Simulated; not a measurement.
# AsGe, r2SCAN: a self-consistent calculation at fixed positions

Program: an electronic-structure code (development build), plane waves with its own PAW datasets. The cell is strained, with displaced atoms. It was generated, and needn't be a real material.

## Input

Lengths are in Å, energies in eV and positions fractional. Keys for the starting density, mixing and convergence are left out.

```yaml
crystal:
  lattice:
    - [0.031511, 3.692932, 0.02162]
    - [3.82041, 0.031511, -0.009307]
    - [1.933266, 1.845252, -2.902895]
  atoms:
    - { symbol: As, position: [0.399844, 0.426644, 0.207015] }
    - { symbol: Ge, position: [0.032257, 0.014894, 0.990654] }
kpoints:
  mp_grid: { grid: [6, 6, 6], shift: [0.0, 0.0, 0.0] }
magnetization:
  spin_polarized: false
scf:
  occupations: { method: cold, width: 0.0923 }
  lower_state_search: "off"
hamiltonian:
  pseudopotentials: { kind: paw }
  xc: r2scan
basis:
  ecutwfc: 500
```

## Result

- Free energy: -9167.0229 eV per cell, -4583.5115 eV per atom (its zero depends on the PAW datasets)
- Energy extrapolated to zero smearing: -9167.0230 eV per cell
- Valence electrons: 29
- k-points at the start of the run: 112
- Spin: not polarised

Electrons near each atom are the smooth valence density's integral over a sphere (radii in Å: As 1.40, Ge 1.40). The spheres may overlap, only waves up to 11 Å⁻¹ are summed, and the values aren't ionic charges.

| Atom | Electrons |
|---|---|
| As 1 | 14.14 |
| Ge 2 | 12.94 |

Long-wave Fourier components of the smooth valence density, as the integral over the cell of the density times exp(-iG·r), in electrons:

| h k l | d, Å | Re | Im |
|---|---|---|---|
| 0 1 1 | 3.201 | 2.98 | 7.43 |
| 0 1 0 | 3.186 | 0.56 | -5.57 |
| 1 0 0 | 3.134 | 1.32 | -8.04 |
| 1 0 1 | 3.101 | 1.68 | 4.98 |
| 0 0 1 | 2.909 | 12.1 | -8.99 |
| 1 1 1 | 2.678 | 17.8 | -4.06 |
| 1 -1 0 | 2.633 | 17.9 | 0.57 |
| 1 1 0 | 1.975 | 10.1 | 4.12 |
| 1 1 2 | 1.965 | 7.47 | -8.24 |
| 1 -1 -1 | 1.964 | 7.76 | 5.73 |
| 1 -1 1 | 1.941 | 9.98 | -6.59 |
| 0 2 1 | 1.910 | 13.3 | -3.40 |
| 2 0 1 | 1.846 | 13.0 | -2.60 |
| 0 1 2 | 1.733 | 9.66 | 5.25 |

This state isn't known to be the ground state.
